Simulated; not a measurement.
# Na2Au, r2SCAN: a self-consistent calculation at fixed positions

Program: an electronic-structure code (development build), plane waves with its own PAW datasets. The cell is a known structure type with other elements put in, then strained and with its atoms displaced. It was generated, and needn't be a real material.

## Input

Lengths are in Å, energies in eV and positions fractional. Keys for the starting density, mixing and convergence are left out.

```yaml
crystal:
  lattice:
    - [-0.035824, 3.501577, 3.476978]
    - [3.442668, -0.026513, 3.467667]
    - [3.435795, 3.485393, -0.019641]
  atoms:
    - { symbol: Na, position: [0.250081, 0.244994, 0.223524] }
    - { symbol: Na, position: [0.692532, 0.817661, 0.755404] }
    - { symbol: Au, position: [0.96465, 0.048087, 0.942266] }
kpoints:
  mp_grid: { grid: [5, 5, 5], shift: [0.0, 0.5, 0.5] }
magnetization:
  spin_polarized: false
scf:
  occupations: { method: fermi_dirac }
  lower_state_search: "off"
hamiltonian:
  pseudopotentials: { kind: paw }
  xc: r2scan
basis:
  ecutwfc: 500
```

## Result

- Free energy: -16141.1683 eV per cell, -5380.3894 eV per atom (its zero depends on the PAW datasets)
- Energy extrapolated to zero smearing: -16141.1426 eV per cell
- Valence electrons: 37
- k-points at the start of the run: 63
- Spin: not polarised

Electrons near each atom are the smooth valence density's integral over a sphere (radii in Å: Na 1.40, Au 1.40). The spheres may overlap, only waves up to 11 Å⁻¹ are summed, and the values aren't ionic charges.

| Atom | Electrons |
|---|---|
| Na 1 | 8.29 |
| Na 2 | 8.30 |
| Au 3 | 17.84 |

Long-wave Fourier components of the smooth valence density, as its integral over the cell times exp(-iG·r), in electrons:

| h k l | d, Å | Re | Im |
|---|---|---|---|
| 1 0 0 | 4.044 | 11.5 | 2.73 |
| 0 1 0 | 4.029 | 17.1 | -4.96 |
| 0 0 1 | 4.019 | 15.0 | 5.25 |
| 1 1 1 | 3.989 | 11.7 | 3.93 |
| 1 0 1 | 3.506 | -2.49 | 3.94 |
| 1 1 0 | 3.482 | -0.80 | -0.82 |
| 0 1 1 | 3.457 | 0.04 | 2.53 |
| 1 -1 0 | 2.477 | 18.7 | 8.94 |
| 0 1 -1 | 2.474 | 19.2 | -9.08 |
| 2 1 1 | 2.467 | 20.2 | 7.39 |
| 1 0 -1 | 2.464 | 21.1 | 0.00 |
| 1 1 2 | 2.447 | 19.2 | 7.06 |
| 1 2 1 | 2.443 | 20.6 | -1.83 |
| 1 -1 1 | 2.118 | 1.81 | 4.56 |

This state isn't known to be the ground state.
